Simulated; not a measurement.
# RbIO3, PBE: a self-consistent calculation at fixed positions

Program: an electronic-structure code (development build), plane waves with its own PAW datasets. The cell is strained, with displaced atoms. It was generated, and needn't be a real material.

## Input

Lengths are in Å, energies in eV and positions fractional. Keys for the starting density, mixing and convergence are left out.

```yaml
crystal:
  lattice:
    - [4.640638, -0.013123, 0.010109]
    - [-0.013123, 4.590725, -0.016026]
    - [0.010109, -0.016026, 4.559827]
  atoms:
    - { symbol: Rb, position: [0.945877, 0.034817, 0.02555] }
    - { symbol: I, position: [0.495058, 0.499358, 0.455485] }
    - { symbol: O, position: [0.496045, 0.484843, 0.000723] }
    - { symbol: O, position: [0.005768, 0.534612, 0.446675] }
    - { symbol: O, position: [0.488578, 0.995045, 0.466089] }
kpoints:
  mp_grid: { grid: [4, 4, 4], shift: [0.0, 0.0, 0.0] }
magnetization:
  spin_polarized: false
scf:
  occupations: { method: fermi_dirac }
  lower_state_search: "off"
hamiltonian:
  pseudopotentials: { kind: paw }
  xc: pbe
basis:
  ecutwfc: 420
```

## Result

- Free energy: -12477.4850 eV per cell, -2495.4970 eV per atom (its zero depends on the PAW datasets)
- Energy extrapolated to zero smearing: -12477.4714 eV per cell
- Valence electrons: 44
- k-points at the start of the run: 36
- Spin: not polarised

Electrons near each atom are the smooth valence density's integral over a sphere (radii in Å: Rb 1.40, I 1.40, O 0.95). The spheres may overlap, only waves up to 11 Å⁻¹ are summed, and the values aren't ionic charges.

| Atom | Electrons |
|---|---|
| Rb 1 | 7.47 |
| I 2 | 14.73 |
| O 3 | 5.49 |
| O 4 | 5.44 |
| O 5 | 5.46 |

Long-wave Fourier components of the smooth valence density, as the integral over the cell of the density times exp(-iG·r), in electrons:

| h k l | d, Å | Re | Im |
|---|---|---|---|
| 1 0 0 | 4.641 | -12.3 | 0.96 |
| 0 1 0 | 4.591 | -12.0 | -0.57 |
| 0 0 1 | 4.560 | -11.1 | -7.44 |
| 1 -1 0 | 3.273 | 9.73 | 1.35 |
| 1 0 1 | 3.260 | 9.82 | 3.86 |
| 1 1 0 | 3.254 | 10.4 | 2.18 |
| 0 1 -1 | 3.246 | 9.34 | -5.18 |
| 1 0 -1 | 3.245 | 9.72 | 0.54 |
| 0 1 1 | 3.224 | 9.63 | 0.21 |
| 1 -1 1 | 2.669 | 6.27 | 1.41 |
| 1 1 -1 | 2.651 | 6.13 | 0.93 |
| 1 -1 -1 | 2.649 | 6.04 | 2.93 |
| 1 1 1 | 2.647 | 6.92 | -0.83 |
| 2 0 0 | 2.320 | 20.5 | 2.57 |

This state isn't known to be the ground state.
